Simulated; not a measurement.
# Tm2Si2Al, PBE: a self-consistent calculation at fixed positions

Program: an electronic-structure code (development build), plane waves with its own PAW datasets. The cell matches entry 1526752 of the Crystallography Open Database, at 1.018 times its volume per atom.

## Input

Lengths are in Å, energies in eV and positions fractional. Keys for the starting density, mixing and convergence are left out.

```yaml
crystal:
  lattice:
    - [0.0, 0.0, 4.007277]
    - [4.251696, -2.885259, 2.003638]
    - [4.251696, 2.885259, -2.003638]
  atoms:
    - { symbol: Tm, position: [0.5, 0.71287, 0.71287] }
    - { symbol: Tm, position: [0.5, 0.28713, 0.28713] }
    - { symbol: Si, position: [0.7899, 0.7101, 0.2899] }
    - { symbol: Si, position: [0.2101, 0.2899, 0.7101] }
    - { symbol: Al, position: [0.0, 0.0, 0.0] }
kpoints:
  mp_grid: { grid: [6, 4, 4], shift: [0.5, 0.0, 0.0] }
magnetization:
  spin_polarized: false
scf:
  occupations: { method: gaussian, width: 0.1076 }
  lower_state_search: "off"
hamiltonian:
  pseudopotentials: { kind: paw }
  xc: pbe
basis:
  ecutwfc: 420
```

## Result

- Free energy: -27634.2850 eV per cell, -5526.8570 eV per atom (its zero depends on the PAW datasets)
- Energy extrapolated to zero smearing: -27634.1926 eV per cell
- Valence electrons: 57
- k-points at the start of the run: 30
- Spin: not polarised

Electrons near each atom are the smooth valence density's integral over a sphere (radii in Å: Tm 1.40, Si 1.40, Al 1.40). The spheres may overlap, only waves up to 11 Å⁻¹ are summed, and the values aren't ionic charges.

| Atom | Electrons |
|---|---|
| Tm 1 | 20.94 |
| Tm 2 | 20.94 |
| Si 3 | 3.50 |
| Si 4 | 3.50 |
| Al 5 | 2.15 |

Long-wave Fourier components of the smooth valence density, as its integral over the cell times exp(-iG·r), in electrons:

| h k l | d, Å | Re | Im |
|---|---|---|---|
| 0 0 1 | 4.775 | -8.56 | 0.00 |
| 0 1 0 | 4.775 | -8.56 | 0.00 |
| 0 1 1 | 4.252 | -27.5 | 0.00 |
| 1 0 -1 | 3.625 | 5.56 | 0.00 |
| 1 1 0 | 3.625 | 5.56 | 0.00 |
| 1 0 0 | 3.292 | -31.7 | 0.00 |
| 1 1 -1 | 3.292 | -31.7 | 0.00 |
| 0 1 -1 | 2.885 | 29.4 | 0.00 |
| 1 1 1 | 2.603 | 26.3 | 0.00 |
| 1 -1 -1 | 2.603 | 26.3 | 0.00 |
| 1 0 -2 | 2.603 | 26.3 | 0.00 |
| 1 2 0 | 2.603 | 26.3 | 0.00 |
| 0 1 2 | 2.544 | 18.1 | 0.00 |
| 0 2 1 | 2.544 | 18.1 | 0.00 |

This state isn't known to be the ground state.
